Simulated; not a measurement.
# Gd4In2Ge4, a composed functional: a self-consistent calculation at fixed positions

Program: an electronic-structure code (development build), plane waves with its own PAW datasets. The cell matches entry 4000650 of the Crystallography Open Database, at 1.047 times its volume per atom.

## Input

Lengths are in Å, energies in eV and positions fractional. Keys for the starting density, mixing and convergence are left out.

```yaml
crystal:
  lattice:
    - [7.453207, 0.0, 0.0]
    - [0.0, 7.453207, 0.0]
    - [0.0, 0.0, 4.295185]
  atoms:
    - { symbol: Gd, position: [0.17858, 0.67858, 0.5] }
    - { symbol: Gd, position: [0.32142, 0.17858, 0.5] }
    - { symbol: Gd, position: [0.82142, 0.32142, 0.5] }
    - { symbol: Gd, position: [0.67858, 0.82142, 0.5] }
    - { symbol: In, position: [0.0, 0.0, 0.0] }
    - { symbol: In, position: [0.5, 0.5, 0.0] }
    - { symbol: Ge, position: [0.37909, 0.87909, 0.0] }
    - { symbol: Ge, position: [0.12091, 0.37909, 0.0] }
    - { symbol: Ge, position: [0.62091, 0.12091, 0.0] }
    - { symbol: Ge, position: [0.87909, 0.62091, 0.0] }
kpoints:
  mp_grid: { grid: [3, 3, 4], shift: [0.5, 0.5, 0.5] }
magnetization:
  spin_polarized: false
scf:
  occupations: { method: fermi_dirac }
  lower_state_search: standard
hamiltonian:
  pseudopotentials: { kind: paw }
  xc: { exchange: r2scan, correlation: pbesol }
basis:
  ecutwfc: 500
```

## Result

- Free energy: -65881.3739 eV per cell, -6588.1374 eV per atom (its zero depends on the PAW datasets)
- Energy extrapolated to zero smearing: -65881.1560 eV per cell
- Valence electrons: 154
- k-points at the start of the run: 6
- Spin: not polarised

Electrons near each atom are the smooth valence density's integral over a sphere (radii in Å: Gd 1.40, In 1.40, Ge 1.40). The spheres may overlap, only waves up to 11 Å⁻¹ are summed, and the values aren't ionic charges.

| Atom | Electrons |
|---|---|
| Gd 1 | 15.85 |
| Gd 2 | 15.85 |
| Gd 3 | 15.85 |
| Gd 4 | 15.85 |
| In 5 | 11.41 |
| In 6 | 11.41 |
| Ge 7 | 13.10 |
| Ge 8 | 13.10 |
| Ge 9 | 13.10 |
| Ge 10 | 13.10 |

Long-wave Fourier components of the smooth valence density, as its integral over the cell times exp(-iG·r), in electrons:

| h k l | d, Å | Re | Im |
|---|---|---|---|
| 1 1 0 | 5.270 | -15.5 | 0.00 |
| 1 -1 0 | 5.270 | -15.5 | 0.00 |
| 0 0 1 | 4.295 | 11.6 | 0.00 |
| 0 2 0 | 3.727 | -10.7 | 0.00 |
| 2 0 0 | 3.727 | -10.7 | 0.00 |
| 1 2 0 | 3.333 | -3.60 | 0.00 |
| 1 -2 0 | 3.333 | 3.60 | 0.00 |
| 2 1 0 | 3.333 | 3.60 | 0.00 |
| 2 -1 0 | 3.333 | -3.60 | 0.00 |
| 1 1 1 | 3.329 | 3.45 | 0.00 |
| 1 1 -1 | 3.329 | 3.45 | 0.00 |
| 1 -1 1 | 3.329 | 3.45 | 0.00 |
| 1 -1 -1 | 3.329 | 3.45 | 0.00 |
| 0 2 1 | 2.815 | 40.9 | 0.00 |

This state isn't known to be the ground state.
